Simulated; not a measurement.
# SrFeO2, r2SCAN +U: a self-consistent calculation at fixed positions

Program: an electronic-structure code (development build), plane waves with its own PAW datasets. The cell is a known structure type with other elements put in, then strained and with its atoms displaced. It was generated, and needn't be a real material.

## Input

Lengths are in Å, energies in eV and positions fractional. Keys for the starting density, mixing and convergence are left out.

```yaml
crystal:
  lattice:
    - [4.081833, -0.001241, -0.012381]
    - [-0.001241, 4.0498, 0.002712]
    - [-0.010674, 0.002338, 3.500845]
  atoms:
    - { symbol: Sr, position: [0.492796, 0.478596, 0.485158] }
    - { symbol: Fe, position: [0.984753, 0.014561, 0.037559] }
    - { symbol: O, position: [0.495851, 0.997009, 0.984733] }
    - { symbol: O, position: [0.014616, 0.521614, 0.965572] }
kpoints:
  mp_grid: { grid: [5, 5, 5], shift: [0.5, 0.0, 0.0] }
magnetization:
  spin_polarized: true
scf:
  occupations: { method: fermi_dirac }
hamiltonian:
  pseudopotentials: { kind: paw }
  xc: r2scan
  hubbard: { projectors: atomic, sites: [{ species: Fe, l: d, u_eff: 6.07 }] }
basis:
  ecutwfc: 500
```

## Result

- Free energy: -9179.7665 eV per cell, -2294.9416 eV per atom (its zero depends on the PAW datasets)
- Energy extrapolated to zero smearing: -9179.7657 eV per cell
- Valence electrons: 38
- k-points at the start of the run: 63
- Spin: collinear
- Total spin moment of the cell: about 4.0 μB

Electrons near each atom are the smooth valence density's integral over a sphere (radii in Å: Sr 1.40, Fe 1.40, O 0.95). The spheres may overlap, only waves up to 11 Å⁻¹ are summed, and the values aren't ionic charges. The spin moments are the program's own, from other spheres that don't overlap.

| Atom | Electrons | Spin moment, μB |
|---|---|---|
| Sr 1 | 8.08 | 0.00 |
| Fe 2 | 15.43 | 3.44 |
| O 3 | 5.71 | 0.08 |
| O 4 | 5.71 | 0.08 |

Eigenvalues of the Hubbard occupation matrices (spin up; spin down):

- Fe 2 3d: 0.98 0.99 1.00 1.00 1.00; 0.04 0.05 0.08 0.24 0.94

Long-wave Fourier components of the smooth valence density, as the integral over the cell of the density times exp(-iG·r), in electrons:

| h k l | d, Å | Re | Im |
|---|---|---|---|
| 1 0 0 | 4.082 | 6.52 | 0.33 |
| 0 1 0 | 4.050 | 6.64 | -1.19 |
| 0 0 1 | 3.501 | 16.2 | -1.77 |
| 1 -1 0 | 2.876 | 6.33 | 1.44 |
| 1 1 0 | 2.874 | 6.59 | 1.66 |
| 1 0 -1 | 2.665 | 13.7 | 2.24 |
| 0 1 1 | 2.650 | 13.7 | -2.34 |
| 1 0 1 | 2.649 | 14.3 | -0.90 |
| 0 1 -1 | 2.647 | 14.5 | 2.77 |
| 1 -1 -1 | 2.228 | -1.39 | 5.26 |
| 1 1 -1 | 2.225 | -0.59 | 3.62 |
| 1 1 1 | 2.218 | -0.76 | -3.36 |
| 1 -1 1 | 2.216 | -0.52 | -1.70 |
| 2 0 0 | 2.041 | 17.2 | 1.48 |

This state isn't known to be the ground state.
